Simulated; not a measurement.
# ZrCl, r2SCAN: a self-consistent calculation at fixed positions

Program: an electronic-structure code (development build), plane waves with its own PAW datasets. The cell is a known structure type with other elements put in, then strained and with its atoms displaced. It was generated, and needn't be a real material.

## Input

Lengths are in Å, energies in eV and positions fractional. Keys for the starting density, mixing and convergence are left out.

```yaml
crystal:
  lattice:
    - [-0.022294, 2.802118, 2.866585]
    - [2.892714, -0.030358, 2.874649]
    - [2.913501, 2.830968, -0.051145]
  atoms:
    - { symbol: Zr, position: [0.972643, 0.130954, 0.962505] }
    - { symbol: Cl, position: [0.290616, 0.177205, 0.22566] }
kpoints:
  mp_grid: { grid: [5, 5, 5], shift: [0.0, 0.5, 0.5] }
magnetization:
  spin_polarized: false
scf:
  occupations: { method: fermi_dirac }
  lower_state_search: "off"
hamiltonian:
  pseudopotentials: { kind: paw }
  xc: r2scan
basis:
  ecutwfc: 500
```

## Result

- Free energy: -5278.3081 eV per cell, -2639.1541 eV per atom (its zero depends on the PAW datasets)
- Energy extrapolated to zero smearing: -5278.2821 eV per cell
- Valence electrons: 19
- k-points at the start of the run: 63
- Spin: not polarised

Electrons near each atom are the smooth valence density's integral over a sphere (radii in Å: Zr 1.40, Cl 1.28). The spheres may overlap, only waves up to 11 Å⁻¹ are summed, and the values aren't ionic charges.

| Atom | Electrons |
|---|---|
| Zr 1 | 10.34 |
| Cl 2 | 6.67 |

Long-wave Fourier components of the smooth valence density, as the integral over the cell of the density times exp(-iG·r), in electrons:

| h k l | d, Å | Re | Im |
|---|---|---|---|
| 0 0 1 | 3.364 | 7.09 | -2.37 |
| 0 1 0 | 3.333 | 6.25 | -8.34 |
| 1 0 0 | 3.319 | 5.48 | -2.64 |
| 1 1 1 | 3.286 | 4.59 | 0.92 |
| 0 1 1 | 2.914 | 2.01 | -5.20 |
| 1 1 0 | 2.896 | 1.23 | -4.15 |
| 1 0 1 | 2.831 | 1.85 | 2.50 |
| 1 0 -1 | 2.069 | 4.87 | -0.86 |
| 0 1 -1 | 2.046 | 3.22 | -2.56 |
| 1 2 1 | 2.039 | 2.20 | -2.05 |
| 1 -1 0 | 2.031 | 3.03 | 1.83 |
| 1 1 2 | 2.030 | 4.50 | 0.18 |
| 2 1 1 | 2.004 | 4.44 | -0.58 |
| 0 1 2 | 1.762 | 1.61 | -0.37 |

This state isn't known to be the ground state.
